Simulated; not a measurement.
# Tl3Pd3Cd3, a composed functional: a self-consistent calculation at fixed positions

Program: an electronic-structure code (development build), plane waves with its own PAW datasets. The cell is a known structure type with other elements put in, then strained and with its atoms displaced. It was generated, and needn't be a real material.

## Input

Lengths are in Å, energies in eV and positions fractional. Keys for the starting density, mixing and convergence are left out.

```yaml
crystal:
  lattice:
    - [3.749855, 6.48853, -0.004575]
    - [-3.731956, 6.478196, -0.00397]
    - [-0.000371, -0.003023, 4.584564]
  atoms:
    - { symbol: Tl, position: [0.328248, 0.320196, 0.513162] }
    - { symbol: Tl, position: [0.668034, 0.653505, 0.509726] }
    - { symbol: Pd, position: [0.576384, 0.433288, 0.006086] }
    - { symbol: Pd, position: [0.436304, 0.992584, 0.00986] }
    - { symbol: Pd, position: [0.988985, 0.580438, 0.990386] }
    - { symbol: Tl, position: [0.995536, 0.006539, 0.980648] }
    - { symbol: Cd, position: [0.253778, 0.74531, 0.486727] }
    - { symbol: Cd, position: [0.75217, 0.991803, 0.484823] }
    - { symbol: Cd, position: [0.99971, 0.252177, 0.525705] }
kpoints:
  mp_grid: { grid: [2, 2, 2], shift: [0, 0, 0] }
magnetization:
  spin_polarized: false
scf:
  occupations: { method: fermi_dirac }
hamiltonian:
  pseudopotentials: { kind: paw }
  xc: { preset: r2scan0, exx: 0.085 }
basis:
  ecutwfc: 500
```

## Result

The hybrid ran on the mesh above. Its free energy and density were then corrected to a 3×3×4 mesh, by adding the change that an r2SCAN run showed between the two meshes.

- Free energy: -80130.9149 eV per cell, -8903.4350 eV per atom (its zero depends on the PAW datasets)
- Valence electrons: 153
- k-points at the start of the run: 8
- Spin: not polarised

Electrons near each atom are the smooth valence density's integral over a sphere (radii in Å: Tl 1.40, Pd 1.40, Cd 1.40). The spheres may overlap, only waves up to 11 Å⁻¹ are summed, and the values aren't ionic charges.

| Atom | Electrons |
|---|---|
| Tl 1 | 11.28 |
| Tl 2 | 11.30 |
| Pd 3 | 17.02 |
| Pd 4 | 17.01 |
| Pd 5 | 17.01 |
| Tl 6 | 11.35 |
| Cd 7 | 18.66 |
| Cd 8 | 18.67 |
| Cd 9 | 18.73 |

Long-wave Fourier components of the smooth valence density, as its integral over the cell times exp(-iG·r), in electrons:

| h k l | d, Å | Re | Im |
|---|---|---|---|
| 1 0 0 | 6.488 | 5.06 | 2.53 |
| 1 1 0 | 6.483 | 3.62 | -2.29 |
| 0 1 0 | 6.473 | 4.41 | 1.58 |
| 0 0 1 | 4.585 | -14.4 | 1.68 |
| 2 1 0 | 3.747 | -5.72 | -6.94 |
| 1 0 -1 | 3.746 | -9.50 | -2.75 |
| 1 1 -1 | 3.746 | -11.4 | 0.93 |
| 1 0 1 | 3.743 | -9.16 | 7.21 |
| 0 1 -1 | 3.742 | -11.9 | 3.19 |
| 1 1 1 | 3.741 | -5.20 | -1.80 |
| 1 -1 0 | 3.741 | -4.84 | 7.97 |
| 0 1 1 | 3.740 | -4.92 | -1.01 |
| 1 2 0 | 3.738 | -8.73 | 11.2 |
| 2 0 0 | 3.244 | 13.4 | 1.79 |

This state isn't known to be the ground state.
